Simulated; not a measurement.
# Cd9K3, a composed functional: a self-consistent calculation at fixed positions

Program: an electronic-structure code (development build), plane waves with its own PAW datasets. The cell is a known structure type with other elements put in, at an estimated volume. It was generated, and needn't be a real material.

## Input

Lengths are in Å, energies in eV and positions fractional. Keys for the starting density, mixing and convergence are left out.

```yaml
crystal:
  lattice:
    - [0.0, 6.788205, 0.0]
    - [6.788205, 0.0, 0.0]
    - [3.394102, 3.394102, -8.000847]
  atoms:
    - { symbol: Cd, position: [0.3931, 0.6985, 0.2138] }
    - { symbol: Cd, position: [0.3015, 0.6069, 0.7862] }
    - { symbol: Cd, position: [0.3931, 0.0877, 0.2138] }
    - { symbol: Cd, position: [0.9123, 0.6069, 0.7862] }
    - { symbol: Cd, position: [0.2217, 0.428, 0.5566] }
    - { symbol: Cd, position: [0.572, 0.7783, 0.4434] }
    - { symbol: Cd, position: [0.2217, 0.0154, 0.5566] }
    - { symbol: Cd, position: [0.9846, 0.7783, 0.4434] }
    - { symbol: K, position: [0.8725, 0.3725, 0.255] }
    - { symbol: K, position: [0.6275, 0.1275, 0.745] }
    - { symbol: K, position: [0.0, 0.0, 0.0] }
    - { symbol: Cd, position: [0.5, 0.5, 0.0] }
kpoints:
  mp_grid: { grid: [3, 3, 3], shift: [0.0, 0.0, 0.0] }
magnetization:
  spin_polarized: false
scf:
  occupations: { method: fermi_dirac, width: 0.0259 }
  lower_state_search: "off"
hamiltonian:
  pseudopotentials: { kind: paw }
  xc:
    exchange: { pbe: { weight: 1.0, kappa: 1.022, mu: 0.1054 } }
    correlation: { pbe: { weight: 1.0, beta: 0.0408 } }
basis:
  ecutwfc: 420
```

## Result

- Free energy: -78085.7880 eV per cell, -6507.1490 eV per atom (its zero depends on the PAW datasets)
- Energy extrapolated to zero smearing: -78085.7787 eV per cell
- Valence electrons: 207
- k-points at the start of the run: 6
- Spin: not polarised

Electrons near each atom are the smooth valence density's integral over a sphere (radii in Å: Cd 1.40, K 1.40). The spheres may overlap, only waves up to 11 Å⁻¹ are summed, and the values aren't ionic charges.

| Atom | Electrons |
|---|---|
| Cd 1 | 18.82 |
| Cd 2 | 18.82 |
| Cd 3 | 18.82 |
| Cd 4 | 18.82 |
| Cd 5 | 18.77 |
| Cd 6 | 18.77 |
| Cd 7 | 18.77 |
| Cd 8 | 18.77 |
| K 9 | 7.80 |
| K 10 | 7.80 |
| K 11 | 7.81 |
| Cd 12 | 18.88 |

Long-wave Fourier components of the smooth valence density, as its integral over the cell times exp(-iG·r), in electrons:

| h k l | d, Å | Re | Im |
|---|---|---|---|
| 0 0 1 | 8.001 | -27.1 | 0.00 |
| 0 1 0 | 6.249 | -21.1 | 45.2 |
| 0 1 1 | 6.249 | -21.1 | -45.2 |
| 1 0 0 | 6.249 | -21.1 | -45.2 |
| 1 0 1 | 6.249 | -21.1 | 45.2 |
| 1 -1 0 | 4.800 | 5.49 | 0.00 |
| 1 1 1 | 4.800 | 5.49 | 0.00 |
| 0 1 -1 | 4.194 | -21.5 | 10.2 |
| 1 0 -1 | 4.194 | -21.5 | -10.2 |
| 0 1 2 | 4.194 | -21.5 | -10.2 |
| 1 0 2 | 4.194 | -21.5 | 10.2 |
| 1 1 2 | 4.116 | 1.42 | 0.00 |
| 1 -1 1 | 4.116 | 1.42 | 0.00 |
| 1 -1 -1 | 4.116 | 1.42 | 0.00 |

This state isn't known to be the ground state.
